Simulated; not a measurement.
# Co2Se2, PBE: a self-consistent calculation at fixed positions

Program: an electronic-structure code (development build), plane waves with its own PAW datasets. The cell is a known structure type with other elements put in, at an estimated volume, with no exact symmetry. It was generated, and needn't be a real material.

## Input

Lengths are in Å, energies in eV and positions fractional. Keys for the starting density, mixing and convergence are left out.

```yaml
crystal:
  lattice:
    - [3.52141, -0.007228, 0.012366]
    - [-1.766965, 3.112075, -0.008428]
    - [0.018951, -0.003972, 5.452017]
  atoms:
    - { symbol: Co, position: [0.971695, 0.069698, 0.984932], spin: 1.74, spin_axis: [0.0, 0.0, 1.0] }
    - { symbol: Co, position: [0.966141, 0.97668, 0.467579], spin: 1.74, spin_axis: [1.0, 0.0, 0.0] }
    - { symbol: Se, position: [0.268265, 0.60618, 0.276651] }
    - { symbol: Se, position: [0.658707, 0.30005, 0.770919] }
kpoints:
  mp_grid: { grid: [6, 6, 4], shift: [0.5, 0.0, 0.5] }
magnetization:
  noncollinear: true
  spin_orbit: false
scf:
  occupations: { method: gaussian, width: 0.0756 }
hamiltonian:
  pseudopotentials: { kind: paw }
  xc: pbe
basis:
  ecutwfc: 420
```

## Result

The moments were held by a constraint that the input above leaves out: spin_locking {"lock_directions": true}.

- Free energy: -21190.1741 eV per cell, -5297.5435 eV per atom (its zero depends on the PAW datasets)
- Energy extrapolated to zero smearing: -21190.1689 eV per cell
- Valence electrons: 66
- k-points at the start of the run: 72
- Spin: spinor wavefunctions
- Total spin moment of the cell: about (0.3, 0.0, 0.0) μB

Electrons near each atom are the smooth valence density's integral over a sphere (radii in Å: Co 1.39, Se 1.40). The spheres may overlap, only waves up to 11 Å⁻¹ are summed, and the values aren't ionic charges. The spin moments are the program's own, under a smooth weight round each atom that overlaps its neighbours', so an atom can show some of a neighbour's spin and they needn't add up to the total.

| Atom | Electrons | Spin moment (x, y, z), μB |
|---|---|---|
| Co 1 | 17.17 | 0.01, 0.00, 0.00 |
| Co 2 | 17.03 | 0.30, 0.00, 0.00 |
| Se 3 | 15.38 | 0.01, 0.00, 0.00 |
| Se 4 | 15.43 | 0.00, 0.00, 0.00 |

Long-wave Fourier components of the smooth valence density, as the integral over the cell of the density times exp(-iG·r), in electrons:

| h k l | d, Å | Re | Im |
|---|---|---|---|
| 0 0 1 | 5.452 | -0.24 | -1.58 |
| 0 1 0 | 3.108 | 12.2 | -7.32 |
| 1 -1 0 | 3.069 | 10.4 | 9.11 |
| 1 0 0 | 3.059 | 17.8 | 3.26 |
| 0 0 2 | 2.726 | 3.38 | 13.1 |
| 0 1 -1 | 2.702 | -16.4 | -12.4 |
| 0 1 1 | 2.699 | 16.6 | -5.73 |
| 1 -1 1 | 2.682 | 13.7 | 1.08 |
| 1 0 1 | 2.674 | -18.1 | -3.10 |
| 1 -1 -1 | 2.667 | -17.5 | 6.24 |
| 1 0 -1 | 2.661 | 17.5 | 7.90 |
| 0 1 -2 | 2.051 | 25.3 | -3.05 |
| 0 1 2 | 2.048 | 26.4 | 2.72 |
| 1 -1 2 | 2.045 | 23.6 | 8.48 |
